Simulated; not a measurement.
# O4Ta4N4, revPBE: a self-consistent calculation at fixed positions

Program: an electronic-structure code (development build), plane waves with its own PAW datasets. The cell matches entry 1534084 of the Crystallography Open Database, at 1.038 times its volume per atom.

## Input

Lengths are in Å, energies in eV and positions fractional. Keys for the starting density, mixing and convergence are left out.

```yaml
crystal:
  lattice:
    - [5.052628, 0.0, 0.0]
    - [0.0, 5.113381, 0.0]
    - [-0.896199, 0.0, 5.188432]
  atoms:
    - { symbol: O, position: [0.063, 0.328, 0.346] }
    - { symbol: O, position: [0.937, 0.828, 0.154] }
    - { symbol: O, position: [0.937, 0.672, 0.654] }
    - { symbol: O, position: [0.063, 0.172, 0.846] }
    - { symbol: Ta, position: [0.294, 0.046, 0.215] }
    - { symbol: Ta, position: [0.706, 0.546, 0.285] }
    - { symbol: Ta, position: [0.706, 0.954, 0.785] }
    - { symbol: Ta, position: [0.294, 0.454, 0.715] }
    - { symbol: "N", position: [0.442, 0.744, 0.481] }
    - { symbol: "N", position: [0.558, 0.244, 0.019] }
    - { symbol: "N", position: [0.558, 0.256, 0.519] }
    - { symbol: "N", position: [0.442, 0.756, 0.981] }
kpoints:
  mp_grid: { grid: [4, 4, 4], shift: [0.0, 0.0, 0.5] }
magnetization:
  spin_polarized: false
scf:
  occupations: { method: gaussian, width: 0.0833 }
  lower_state_search: "off"
hamiltonian:
  pseudopotentials: { kind: paw }
  xc: revpbe
basis:
  ecutwfc: 420
```

## Result

- Free energy: -43592.4223 eV per cell, -3632.7019 eV per atom (its zero depends on the PAW datasets)
- Energy extrapolated to zero smearing: -43592.4223 eV per cell
- Valence electrons: 96
- k-points at the start of the run: 24
- Spin: not polarised

Electrons near each atom are the smooth valence density's integral over a sphere (radii in Å: O 0.95, Ta 1.40, N 1.02). The spheres may overlap, only waves up to 11 Å⁻¹ are summed, and the values aren't ionic charges.

| Atom | Electrons |
|---|---|
| O 1 | 5.77 |
| O 2 | 5.77 |
| O 3 | 5.77 |
| O 4 | 5.77 |
| Ta 5 | 11.47 |
| Ta 6 | 11.47 |
| Ta 7 | 11.47 |
| Ta 8 | 11.47 |
| N 9 | 5.08 |
| N 10 | 5.08 |
| N 11 | 5.08 |
| N 12 | 5.08 |

Long-wave Fourier components of the smooth valence density, as its integral over the cell times exp(-iG·r), in electrons:

| h k l | d, Å | Re | Im |
|---|---|---|---|
| 1 0 0 | 4.979 | -7.05 | 0.00 |
| 0 1 1 | 3.642 | 12.4 | 0.00 |
| 0 1 -1 | 3.642 | 12.4 | 0.00 |
| 1 1 0 | 3.567 | -9.40 | 0.00 |
| 1 -1 0 | 3.567 | 9.40 | 0.00 |
| 1 1 -1 | 3.123 | 23.8 | 0.00 |
| 1 -1 -1 | 3.123 | 23.8 | 0.00 |
| 1 1 1 | 2.785 | -16.2 | 0.00 |
| 1 -1 1 | 2.785 | -16.2 | 0.00 |
| 0 0 2 | 2.594 | -13.3 | 0.00 |
| 0 2 0 | 2.557 | -3.50 | 0.00 |
| 2 0 0 | 2.489 | 2.53 | 0.00 |
| 1 0 -2 | 2.480 | -9.15 | 0.00 |
| 0 1 2 | 2.313 | 7.27 | 0.00 |

This state isn't known to be the ground state.
